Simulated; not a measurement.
# Pd2O2, r2SCAN: a self-consistent calculation at fixed positions

Program: an electronic-structure code (development build), plane waves with its own PAW datasets. The cell is a known structure type with other elements put in, at an estimated volume. It was generated, and needn't be a real material.

## Input

Lengths are in Å, energies in eV and positions fractional. Keys for the starting density, mixing and convergence are left out.

```yaml
crystal:
  lattice:
    - [4.5453522, 2.2726761, 2.2726761]
    - [2.2726761, 4.5453522, 2.2726761]
    - [2.2726761, 2.2726761, 4.5453522]
  atoms:
    - { symbol: Pd, position: [0.0, 0.0, 0.0], spin: 1.0 }
    - { symbol: Pd, position: [0.5, 0.5, 0.5], spin: -1.0 }
    - { symbol: O, position: [0.25, 0.25, 0.25] }
    - { symbol: O, position: [0.75, 0.75, 0.75] }
kpoints:
  mp_grid: { grid: [7, 7, 7], shift: [0.0, 0.0, 0.0] }
magnetization:
  spin_polarized: true
scf:
  occupations: { method: fermi_dirac, width: 0.0192 }
hamiltonian:
  pseudopotentials: { kind: paw }
  xc: r2scan
basis:
  ecutwfc: 500
```

## Result

- Free energy: -15104.1168 eV per cell, -3776.0292 eV per atom (its zero depends on the PAW datasets)
- Energy extrapolated to zero smearing: -15104.1168 eV per cell
- Valence electrons: 48
- k-points at the start of the run: 44
- Spin: collinear
- Total spin moment of the cell: about 0.0 μB

Electrons near each atom are the smooth valence density's integral over a sphere (radii in Å: Pd 1.40, O 0.95). The spheres may overlap, only waves up to 11 Å⁻¹ are summed, and the values aren't ionic charges. The spin moments are the program's own, from other spheres that don't overlap.

| Atom | Electrons | Spin moment, μB |
|---|---|---|
| Pd 1 | 17.06 | 1.00 |
| Pd 2 | 17.06 | -1.00 |
| O 3 | 5.59 | 0.00 |
| O 4 | 5.59 | 0.00 |

Long-wave Fourier components of the smooth valence density, as the integral over the cell of the density times exp(-iG·r), in electrons:

| h k l | d, Å | Re | Im |
|---|---|---|---|
| 0 1 1 | 2.624 | 12.6 | 0.00 |
| 1 0 1 | 2.624 | 12.6 | 0.00 |
| 1 1 0 | 2.624 | 12.6 | 0.00 |
| 2 2 2 | 2.624 | 12.6 | 0.00 |
| 1 1 2 | 2.273 | 24.7 | 0.00 |
| 1 2 1 | 2.273 | 24.7 | 0.00 |
| 2 1 1 | 2.273 | 24.7 | 0.00 |
| 0 1 -1 | 1.607 | 14.1 | 0.00 |
| 1 0 -1 | 1.607 | 14.1 | 0.00 |
| 1 -1 0 | 1.607 | 14.1 | 0.00 |
| 2 3 3 | 1.607 | 14.1 | 0.00 |
| 3 2 3 | 1.607 | 14.1 | 0.00 |
| 3 3 2 | 1.607 | 14.1 | 0.00 |
| 0 0 2 | 1.371 | 3.75 | 0.00 |

This state isn't known to be the ground state.
